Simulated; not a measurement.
# CsF6Nb, r2SCAN +U with spin-orbit coupling: a self-consistent calculation at fixed positions

Program: an electronic-structure code (development build), plane waves with its own PAW datasets. The cell is strained, with displaced atoms. It was generated, and needn't be a real material.

## Input

Lengths are in Å, energies in eV and positions fractional. Keys for the starting density, mixing and convergence are left out.

```yaml
crystal:
  lattice:
    - [3.98508, 2.290576, 2.750545]
    - [-4.026918, 2.306013, 2.798142]
    - [-0.007551, -4.541027, 2.727971]
  atoms:
    - { symbol: Cs, position: [0.990324, 0.970589, 0.002077] }
    - { symbol: F, position: [0.205725, 0.555411, 0.307739] }
    - { symbol: F, position: [0.299008, 0.246341, 0.566172] }
    - { symbol: F, position: [0.603035, 0.30048, 0.220572] }
    - { symbol: F, position: [0.771489, 0.420297, 0.730511] }
    - { symbol: F, position: [0.683971, 0.771992, 0.410349] }
    - { symbol: F, position: [0.411812, 0.66934, 0.803575] }
    - { symbol: Nb, position: [0.500798, 0.502147, 0.529518], spin: 1, spin_axis: [-0.00143, -0.85721, 0.51496] }
kpoints:
  mp_grid: { grid: [4, 4, 4], shift: [0.0, 0.0, 0.5] }
magnetization:
  noncollinear: true
  spin_orbit: true
scf:
  occupations: { method: fermi_dirac }
hamiltonian:
  pseudopotentials: { kind: paw_fr }
  xc: r2scan
  hubbard:
    projectors: all-electron-ortho-atomic
    sites: [{ species: Nb, l: d, u_eff: 0.87 }]
basis:
  ecutwfc: 500
```

## Result

- Free energy: -15097.4566 eV per cell, -1887.1821 eV per atom (its zero depends on the PAW datasets)
- Energy extrapolated to zero smearing: -15097.4566 eV per cell
- Valence electrons: 64
- k-points at the start of the run: 64
- Spin: spinor wavefunctions, with every site's spin moment under 0.01 μB

Electrons near each atom are the smooth valence density's integral over a sphere (radii in Å: Cs 1.40, F 0.96, Nb 1.40). The spheres may overlap, only waves up to 11 Å⁻¹ are summed, and the values aren't ionic charges.

| Atom | Electrons |
|---|---|
| Cs 1 | 6.68 |
| F 2 | 6.77 |
| F 3 | 6.90 |
| F 4 | 6.73 |
| F 5 | 6.81 |
| F 6 | 6.79 |
| F 7 | 6.84 |
| Nb 8 | 13.22 |

Eigenvalues of the Hubbard occupation matrices (spin and orbital together):

- Nb 8 4d: 0.24 0.24 0.24 0.24 0.25 0.25 0.30 0.30 0.31 0.31

Long-wave Fourier components of the smooth valence density, as the integral over the cell of the density times exp(-iG·r), in electrons:

| h k l | d, Å | Re | Im |
|---|---|---|---|
| 0 1 0 | 5.356 | -20.0 | -0.26 |
| 1 0 0 | 5.291 | -16.5 | 0.94 |
| 0 0 1 | 5.237 | -14.8 | 0.77 |
| 1 -1 0 | 4.006 | 14.4 | 1.06 |
| 0 1 -1 | 3.969 | 13.4 | 4.26 |
| 1 0 -1 | 3.956 | 12.7 | 3.59 |
| 1 1 0 | 3.562 | 12.8 | 1.83 |
| 0 1 1 | 3.554 | 11.7 | -1.29 |
| 1 0 1 | 3.526 | 12.3 | 0.02 |
| 1 -1 -1 | 3.189 | -11.8 | -3.78 |
| 1 1 -1 | 3.175 | -6.77 | -4.56 |
| 1 -1 1 | 3.175 | -10.7 | 0.67 |
| 1 1 1 | 2.759 | 21.1 | 2.35 |
| 0 2 0 | 2.678 | -2.28 | 1.57 |

This state isn't known to be the ground state.
